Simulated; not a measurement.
# Na4MgSn2, PBE: a self-consistent calculation at fixed positions

Program: an electronic-structure code (development build), plane waves with its own PAW datasets. The cell is a crystal's, with a point defect. It was generated, and needn't be a real material.

## Input

Lengths are in Å, energies in eV and positions fractional. Keys for the starting density, mixing and convergence are left out.

```yaml
crystal:
  lattice:
    - [5.145763, -0.046143, -0.09015]
    - [-2.612842, 4.578296, 0.009261]
    - [-0.180262, -0.082692, 10.333182]
  atoms:
    - { symbol: Na, position: [0.328323, 0.659161, 0.580568] }
    - { symbol: Na, position: [0.64949, 0.329053, 0.072962] }
    - { symbol: Na, position: [0.32023, 0.660043, 0.911514] }
    - { symbol: Na, position: [0.6787, 0.324005, 0.426739] }
    - { symbol: Mg, position: [0.98466, 0.991741, 0.246098] }
    - { symbol: Sn, position: [0.320727, 0.660733, 0.24532] }
    - { symbol: Sn, position: [0.653256, 0.329289, 0.75033] }
kpoints:
  mp_grid: { grid: [4, 4, 2], shift: [0.0, 0.0, 0.5] }
magnetization:
  spin_polarized: false
scf:
  occupations: { method: gaussian, width: 0.2402 }
  lower_state_search: "off"
hamiltonian:
  pseudopotentials: { kind: paw }
  xc: pbe
basis:
  ecutwfc: 420
```

## Result

- Free energy: -19918.2290 eV per cell, -2845.4613 eV per atom (its zero depends on the PAW datasets)
- Energy extrapolated to zero smearing: -19918.1668 eV per cell
- Valence electrons: 74
- k-points at the start of the run: 16
- Spin: not polarised

Electrons near each atom are the smooth valence density's integral over a sphere (radii in Å: Na 1.40, Mg 1.40, Sn 1.40). The spheres may overlap, only waves up to 11 Å⁻¹ are summed, and the values aren't ionic charges.

| Atom | Electrons |
|---|---|
| Na 1 | 8.22 |
| Na 2 | 8.23 |
| Na 3 | 8.22 |
| Na 4 | 8.23 |
| Mg 5 | 8.77 |
| Sn 6 | 12.23 |
| Sn 7 | 12.08 |

Long-wave Fourier components of the smooth valence density, as its integral over the cell times exp(-iG·r), in electrons:

| h k l | d, Å | Re | Im |
|---|---|---|---|
| 0 0 1 | 10.327 | 0.45 | -8.44 |
| 0 0 2 | 5.164 | -14.3 | -0.65 |
| 0 1 0 | 4.554 | -17.9 | -0.50 |
| 1 -1 0 | 4.513 | -18.0 | 0.08 |
| 1 0 0 | 4.444 | -17.1 | -0.74 |
| 0 1 -1 | 4.192 | -6.16 | 8.55 |
| 1 -1 -1 | 4.171 | -5.27 | 6.56 |
| 0 1 1 | 4.142 | 5.99 | -8.12 |
| 1 0 -1 | 4.140 | 4.05 | 8.47 |
| 1 -1 1 | 4.102 | 7.18 | -8.22 |
| 1 0 1 | 4.026 | -5.07 | -10.0 |
| 0 1 -2 | 3.444 | -6.21 | -1.88 |
| 0 0 3 | 3.442 | -2.40 | 7.85 |
| 1 -1 -2 | 3.437 | -6.20 | 0.27 |

This state isn't known to be the ground state.
